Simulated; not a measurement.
# CdIn2Se4, r2SCAN: a self-consistent calculation at fixed positions

Program: an electronic-structure code (development build), plane waves with its own PAW datasets. The cell is a known structure type with other elements put in, then strained and with its atoms displaced. It was generated, and needn't be a real material.

## Input

Lengths are in Å, energies in eV and positions fractional. Keys for the starting density, mixing and convergence are left out.

```yaml
crystal:
  lattice:
    - [0.001241, 5.751703, 0.021527]
    - [5.970603, 0.001241, 0.094326]
    - [2.891665, 2.85496, -6.045375]
  atoms:
    - { symbol: Cd, position: [0.995986, 0.006926, 0.005784] }
    - { symbol: In, position: [0.523238, 0.512959, 0.000841] }
    - { symbol: In, position: [0.76572, 0.264468, 0.474001] }
    - { symbol: Se, position: [0.397971, 0.377167, 0.714091] }
    - { symbol: Se, position: [0.600116, 0.118327, 0.270454] }
    - { symbol: Se, position: [0.899037, 0.885141, 0.736362] }
    - { symbol: Se, position: [0.129641, 0.624175, 0.25754] }
kpoints:
  mp_grid: { grid: [4, 4, 3], shift: [0.0, 0.0, 0.0] }
magnetization:
  spin_polarized: false
scf:
  occupations: { method: fermi_dirac }
  lower_state_search: "off"
hamiltonian:
  pseudopotentials: { kind: paw }
  xc: r2scan
basis:
  ecutwfc: 500
```

## Result

- Free energy: -41408.9093 eV per cell, -5915.5585 eV per atom (its zero depends on the PAW datasets)
- Energy extrapolated to zero smearing: -41408.9091 eV per cell
- Valence electrons: 110
- k-points at the start of the run: 26
- Spin: not polarised

Electrons near each atom are the smooth valence density's integral over a sphere (radii in Å: Cd 1.40, In 1.40, Se 1.40). The spheres may overlap, only waves up to 11 Å⁻¹ are summed, and the values aren't ionic charges.

| Atom | Electrons |
|---|---|
| Cd 1 | 18.75 |
| In 2 | 11.40 |
| In 3 | 11.61 |
| Se 4 | 15.06 |
| Se 5 | 15.13 |
| Se 6 | 15.06 |
| Se 7 | 15.10 |

Long-wave Fourier components of the smooth valence density, as the integral over the cell of the density times exp(-iG·r), in electrons:

| h k l | d, Å | Re | Im |
|---|---|---|---|
| 0 0 1 | 6.101 | 10.9 | -2.68 |
| 0 1 0 | 5.429 | 6.65 | -10.5 |
| 0 1 1 | 5.296 | 7.25 | 12.5 |
| 1 0 0 | 5.217 | 6.22 | 10.2 |
| 1 0 1 | 5.188 | 7.97 | -6.46 |
| 1 1 1 | 4.142 | 15.6 | -2.01 |
| 1 -1 0 | 4.141 | 15.6 | -3.28 |
| 1 1 0 | 3.471 | 33.5 | 43.3 |
| 1 -1 1 | 3.453 | 31.3 | 48.6 |
| 0 1 -1 | 3.411 | 8.22 | 9.86 |
| 1 -1 -1 | 3.400 | 27.7 | -46.2 |
| 1 1 2 | 3.385 | 31.4 | -48.5 |
| 1 0 -1 | 3.332 | 8.01 | -6.79 |
| 0 1 2 | 3.313 | 5.88 | -5.89 |

This state isn't known to be the ground state.
